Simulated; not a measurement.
# K2Zn2As2, PBE: a self-consistent calculation at fixed positions

Program: an electronic-structure code (development build), plane waves with its own PAW datasets. The cell is a known structure type with other elements put in, then strained and with its atoms displaced. It was generated, and needn't be a real material.

## Input

Lengths are in Å, energies in eV and positions fractional. Keys for the starting density, mixing and convergence are left out.

```yaml
crystal:
  lattice:
    - [4.249595, -0.00036, -0.0021]
    - [-2.125109, 3.681225, 0.000934]
    - [-0.005081, -0.000323, 10.275846]
  atoms:
    - { symbol: K, position: [0.005394, 0.998174, 0.000132] }
    - { symbol: K, position: [0.009333, 0.994854, 0.499258] }
    - { symbol: Zn, position: [0.325301, 0.673979, 0.747999] }
    - { symbol: Zn, position: [0.676937, 0.344615, 0.254925] }
    - { symbol: As, position: [0.332643, 0.659608, 0.252448] }
    - { symbol: As, position: [0.67708, 0.33213, 0.756523] }
kpoints:
  mp_grid: { grid: [5, 5, 2], shift: [0.0, 0.0, 0.0] }
magnetization:
  spin_polarized: false
scf:
  occupations: { method: cold, width: 0.2764 }
  lower_state_search: "off"
hamiltonian:
  pseudopotentials: { kind: paw }
  xc: pbe
basis:
  ecutwfc: 420
```

## Result

- Free energy: -19428.6545 eV per cell, -3238.1091 eV per atom (its zero depends on the PAW datasets)
- Energy extrapolated to zero smearing: -19428.6553 eV per cell
- Valence electrons: 72
- k-points at the start of the run: 26
- Spin: not polarised

Electrons near each atom are the smooth valence density's integral over a sphere (radii in Å: K 1.40, Zn 1.40, As 1.40). The spheres may overlap, only waves up to 11 Å⁻¹ are summed, and the values aren't ionic charges.

| Atom | Electrons |
|---|---|
| K 1 | 7.84 |
| K 2 | 7.83 |
| Zn 3 | 11.34 |
| Zn 4 | 11.34 |
| As 5 | 14.15 |
| As 6 | 14.15 |

Long-wave Fourier components of the smooth valence density, as the integral over the cell of the density times exp(-iG·r), in electrons:

| h k l | d, Å | Re | Im |
|---|---|---|---|
| 0 0 1 | 10.276 | -0.13 | -0.05 |
| 0 0 2 | 5.138 | -32.7 | 1.90 |
| 0 1 0 | 3.681 | -9.41 | 0.50 |
| 1 -1 0 | 3.681 | -9.90 | -0.65 |
| 1 0 0 | 3.680 | -7.23 | -0.16 |
| 1 -1 -1 | 3.466 | -3.69 | 1.76 |
| 1 0 -1 | 3.466 | 3.46 | 0.09 |
| 0 1 -1 | 3.466 | -3.36 | -1.90 |
| 0 1 1 | 3.465 | 3.52 | 0.84 |
| 1 -1 1 | 3.464 | 3.78 | -2.00 |
| 1 0 1 | 3.464 | -3.33 | 1.00 |
| 0 0 3 | 3.425 | 0.35 | -0.05 |
| 1 -1 -2 | 2.993 | 28.4 | -0.14 |
| 1 0 -2 | 2.993 | 28.2 | -0.15 |

This state isn't known to be the ground state.
